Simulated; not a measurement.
# TeIBi, r2SCAN with spin-orbit coupling: a self-consistent calculation at fixed positions

Program: an electronic-structure code (development build), plane waves with its own PAW datasets. The cell matches entry 1523008 of the Crystallography Open Database, at 0.983 times its volume per atom.

## Input

Lengths are in Å, energies in eV and positions fractional. Keys for the starting density, mixing and convergence are left out.

```yaml
crystal:
  lattice:
    - [4.321747, 0.0, 0.0]
    - [-2.160874, 3.742746, 0.0]
    - [0.0, 0.0, 6.796857]
  atoms:
    - { symbol: Te, position: [0.6667, 0.3333, 0.4227] }
    - { symbol: I, position: [0.3333, 0.6667, 0.7214] }
    - { symbol: Bi, position: [0.0, 0.0, 0.0] }
kpoints:
  mp_grid: { grid: [5, 5, 3], shift: [0.0, 0.0, 0.5] }
magnetization:
  noncollinear: true
  spin_orbit: true
scf:
  occupations: { method: fermi_dirac }
hamiltonian:
  pseudopotentials: { kind: paw_fr }
  xc: r2scan
basis:
  ecutwfc: 500
```

## Result

- Free energy: -26875.6462 eV per cell, -8958.5487 eV per atom (its zero depends on the PAW datasets)
- Energy extrapolated to zero smearing: -26875.6161 eV per cell
- Valence electrons: 48
- k-points at the start of the run: 24
- Spin: spinor wavefunctions, with every site's spin moment under 0.01 μB

Electrons near each atom are the smooth valence density's integral over a sphere (radii in Å: Te 1.40, I 1.40, Bi 1.40). The spheres may overlap, only waves up to 11 Å⁻¹ are summed, and the values aren't ionic charges.

| Atom | Electrons |
|---|---|
| Te 1 | 13.97 |
| I 2 | 15.02 |
| Bi 3 | 12.72 |

Long-wave Fourier components of the smooth valence density, as its integral over the cell times exp(-iG·r), in electrons:

| h k l | d, Å | Re | Im |
|---|---|---|---|
| 0 0 1 | 6.797 | -2.37 | 8.10 |
| 1 0 0 | 3.743 | -1.82 | -0.67 |
| 0 1 0 | 3.743 | -1.82 | 0.67 |
| 1 -1 0 | 3.743 | -1.83 | 0.67 |
| 0 0 2 | 3.398 | 4.33 | 4.76 |
| 1 0 1 | 3.279 | 27.3 | -9.03 |
| 1 0 -1 | 3.279 | 0.72 | -3.10 |
| 0 1 1 | 3.279 | 0.72 | 3.10 |
| 0 1 -1 | 3.279 | 27.3 | 9.03 |
| 1 -1 1 | 3.279 | 0.73 | 3.09 |
| 1 -1 -1 | 3.279 | 27.3 | 9.03 |
| 0 1 2 | 2.516 | 16.3 | -12.5 |
| 0 1 -2 | 2.516 | 0.00 | -9.04 |
| 1 0 2 | 2.516 | 0.00 | 9.04 |

This state isn't known to be the ground state.
